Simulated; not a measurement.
# TmF2, r2SCAN +U with spin-orbit coupling: a self-consistent calculation at fixed positions

Program: an electronic-structure code (development build), plane waves with its own PAW datasets. The cell is a known structure type with other elements put in, at an estimated volume, with no exact symmetry. It was generated, and needn't be a real material.

## Input

Lengths are in Å, energies in eV and positions fractional. Keys for the starting density, mixing and convergence are left out.

```yaml
crystal:
  lattice:
    - [0.0, 2.82750525, 2.82750525]
    - [2.82750525, 0.0, 2.82750525]
    - [2.82750525, 2.82750525, 0.0]
  atoms:
    - { symbol: Tm, position: [0.00643062, 0.991986958, 0.014676588] }
    - { symbol: F, position: [0.257658736, 0.239497977, 0.250152513] }
    - { symbol: F, position: [0.737235221, 0.774734228, 0.745489901] }
kpoints:
  mp_grid: { grid: [6, 6, 6], shift: [0.0, 0.0, 0.0] }
magnetization:
  noncollinear: true
  spin_orbit: true
scf:
  occupations: { method: fermi_dirac, width: 0.0208 }
hamiltonian:
  pseudopotentials: { kind: paw_fr }
  xc: r2scan
  hubbard:
    projectors: all-electron-ortho-atomic
    sites: [{ species: Tm, l: f, u_eff: 3.49 }]
basis:
  ecutwfc: 500
```

## Result

- Free energy: -14523.8448 eV per cell, -4841.2816 eV per atom (its zero depends on the PAW datasets)
- Energy extrapolated to zero smearing: -14523.8307 eV per cell
- Valence electrons: 37
- k-points at the start of the run: 112
- Spin: spinor wavefunctions, with every site's spin moment under 0.01 μB

Electrons near each atom are the smooth valence density's integral over a sphere (radii in Å: Tm 1.40, F 0.96). The spheres may overlap, only waves up to 11 Å⁻¹ are summed, and the values aren't ionic charges.

| Atom | Electrons |
|---|---|
| Tm 1 | 20.76 |
| F 2 | 6.75 |
| F 3 | 6.75 |

Eigenvalues of the Hubbard occupation matrices (spin and orbital together):

- Tm 1 4f: 0.44 0.44 1.00 1.00 1.00 1.00 1.00 1.00 1.00 1.00 1.00 1.00 1.00 1.00

Long-wave Fourier components of the smooth valence density, as its integral over the cell times exp(-iG·r), in electrons:

| h k l | d, Å | Re | Im |
|---|---|---|---|
| 0 0 1 | 3.265 | 16.4 | -1.53 |
| 0 1 0 | 3.265 | 17.9 | 0.78 |
| 1 0 0 | 3.265 | 15.9 | -0.68 |
| 1 1 1 | 3.265 | 16.2 | -1.36 |
| 0 1 1 | 2.828 | 4.71 | -0.31 |
| 1 0 1 | 2.828 | 4.57 | -2.36 |
| 1 1 0 | 2.828 | 4.68 | 0.46 |
| 0 1 -1 | 1.999 | 19.6 | 1.21 |
| 1 0 -1 | 1.999 | 19.8 | 0.63 |
| 1 1 2 | 1.999 | 19.6 | -2.05 |
| 1 2 1 | 1.999 | 19.7 | -0.85 |
| 1 -1 0 | 1.999 | 19.6 | -0.59 |
| 2 1 1 | 1.999 | 19.7 | -1.43 |
| 0 1 2 | 1.705 | 9.25 | -1.31 |

A later search on this cell and these settings reached a state 464 meV per atom lower, so the state above isn't the ground state. An open f shell has many self-consistent states, and a run often ends in a higher one.
